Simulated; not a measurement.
# Cl2Au4S4, a composed functional: a self-consistent calculation at fixed positions

Program: an electronic-structure code (development build), plane waves with its own PAW datasets. The cell is a known structure type with other elements put in, at an estimated volume. It was generated, and needn't be a real material.

## Input

Lengths are in Å, energies in eV and positions fractional. Keys for the starting density, mixing and convergence are left out.

```yaml
crystal:
  lattice:
    - [0.0, 6.125945, 0.0]
    - [6.125945, 0.0, 0.0]
    - [3.062973, 3.062973, -6.129665]
  atoms:
    - { symbol: Cl, position: [0.375, 0.625, 0.75] }
    - { symbol: Cl, position: [0.625, 0.375, 0.25] }
    - { symbol: Au, position: [0.0, 0.5, 0.5] }
    - { symbol: Au, position: [0.5, 0.0, 0.0] }
    - { symbol: Au, position: [0.0, 0.0, 0.5] }
    - { symbol: Au, position: [0.0, 0.0, 0.0] }
    - { symbol: S, position: [0.1303, 0.3803, 0.2394] }
    - { symbol: S, position: [0.3803, 0.1303, 0.7394] }
    - { symbol: S, position: [0.8697, 0.6197, 0.7606] }
    - { symbol: S, position: [0.6197, 0.8697, 0.2606] }
kpoints:
  mp_grid: { grid: [4, 4, 3], shift: [0.0, 0.0, 0.5] }
magnetization:
  spin_polarized: false
scf:
  occupations: { method: fermi_dirac }
  lower_state_search: "off"
hamiltonian:
  pseudopotentials: { kind: paw }
  xc: { exchange: b88, correlation: pbe }
basis:
  ecutwfc: 420
```

## Result

- Free energy: -58546.6386 eV per cell, -5854.6639 eV per atom (its zero depends on the PAW datasets)
- Energy extrapolated to zero smearing: -58546.4546 eV per cell
- Valence electrons: 114
- k-points at the start of the run: 17
- Spin: not polarised

Electrons near each atom are the smooth valence density's integral over a sphere (radii in Å: Cl 1.28, Au 1.40, S 1.32). The spheres may overlap, only waves up to 11 Å⁻¹ are summed, and the values aren't ionic charges.

| Atom | Electrons |
|---|---|
| Cl 1 | 6.00 |
| Cl 2 | 6.00 |
| Au 3 | 18.03 |
| Au 4 | 18.03 |
| Au 5 | 18.03 |
| Au 6 | 18.03 |
| S 7 | 5.43 |
| S 8 | 5.43 |
| S 9 | 5.43 |
| S 10 | 5.43 |

Long-wave Fourier components of the smooth valence density, as its integral over the cell times exp(-iG·r), in electrons:

| h k l | d, Å | Re | Im |
|---|---|---|---|
| 0 1 0 | 5.480 | 23.9 | 0.00 |
| 0 1 1 | 5.480 | 23.9 | 0.00 |
| 1 0 0 | 5.480 | 23.9 | 0.00 |
| 1 0 1 | 5.480 | -23.9 | 0.00 |
| 1 1 2 | 3.538 | 4.28 | 0.00 |
| 1 1 0 | 3.538 | -4.28 | 0.00 |
| 1 -1 1 | 3.538 | 4.28 | 0.00 |
| 1 -1 -1 | 3.538 | -4.28 | 0.00 |
| 0 1 2 | 3.400 | 30.6 | 0.00 |
| 1 0 2 | 3.400 | 30.6 | 0.00 |
| 0 1 -1 | 3.400 | 30.6 | 0.00 |
| 1 0 -1 | 3.400 | -30.6 | 0.00 |
| 0 0 2 | 3.065 | 30.2 | 0.00 |
| 0 2 1 | 3.063 | 17.6 | 0.00 |

This state isn't known to be the ground state.
